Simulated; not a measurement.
# Al2As2, r2SCAN: a self-consistent calculation at fixed positions

Program: an electronic-structure code (development build), plane waves with its own PAW datasets. The cell is a slab in vacuum. It was generated, and needn't be a real material.

## Input

Lengths are in Å, energies in eV and positions fractional. Keys for the starting density, mixing and convergence are left out.

```yaml
crystal:
  lattice:
    - [3.949792, 0.0, 0.0]
    - [1.996919, 3.248905, 0.0]
    - [0.0, 0.0, 20.80796945]
  atoms:
    - { symbol: Al, position: [0.157079, 0.137461, 0.40849733] }
    - { symbol: Al, position: [0.540612, 0.420871, 0.55384434] }
    - { symbol: As, position: [0.493867, 0.437773, 0.44029284] }
    - { symbol: As, position: [0.898962, 0.728088, 0.59150267] }
kpoints:
  mp_grid: { grid: [5, 6, 1], shift: [0.5, 0.5, 0.0] }
magnetization:
  spin_polarized: false
scf:
  occupations: { method: fermi_dirac }
  lower_state_search: "off"
hamiltonian:
  pseudopotentials: { kind: paw }
  xc: r2scan
efield:
  axis: 3
  dipole_correction: true
  amplitude: 0.279
basis:
  ecutwfc: 500
```

## Result

- Free energy: -10809.8612 eV per cell, -2702.4653 eV per atom (its zero depends on the PAW datasets)
- Energy extrapolated to zero smearing: -10809.8446 eV per cell
- Valence electrons: 36
- k-points at the start of the run: 15
- Spin: not polarised

Electrons near each atom are the smooth valence density's integral over a sphere (radii in Å: Al 1.40, As 1.40). The spheres may overlap, only waves up to 11 Å⁻¹ are summed, and the values aren't ionic charges.

| Atom | Electrons |
|---|---|
| Al 1 | 2.29 |
| Al 2 | 2.44 |
| As 3 | 14.54 |
| As 4 | 14.29 |

Long-wave Fourier components of the smooth valence density, as its integral over the cell times exp(-iG·r), in electrons:

| h k l | d, Å | Re | Im |
|---|---|---|---|
| 0 0 1 | 20.808 | -31.4 | 2.04 |
| 0 0 2 | 10.404 | 19.5 | -2.62 |
| 0 0 3 | 6.936 | -4.65 | 0.93 |
| 0 0 4 | 5.202 | -8.45 | 2.81 |
| 0 0 5 | 4.162 | 16.5 | -7.31 |
| 0 0 6 | 3.468 | -18.7 | 10.8 |
| 1 1 0 | 3.385 | 2.86 | 11.9 |
| 1 0 0 | 3.365 | -2.46 | 5.68 |
| 1 1 1 | 3.341 | -6.27 | -17.8 |
| 1 1 -1 | 3.341 | -0.39 | -2.93 |
| 1 0 1 | 3.322 | -0.89 | 3.57 |
| 1 0 -1 | 3.322 | 7.04 | -13.0 |
| 0 1 0 | 3.249 | -11.5 | 5.74 |
| 1 1 2 | 3.219 | 8.90 | 19.1 |

This state isn't known to be the ground state.
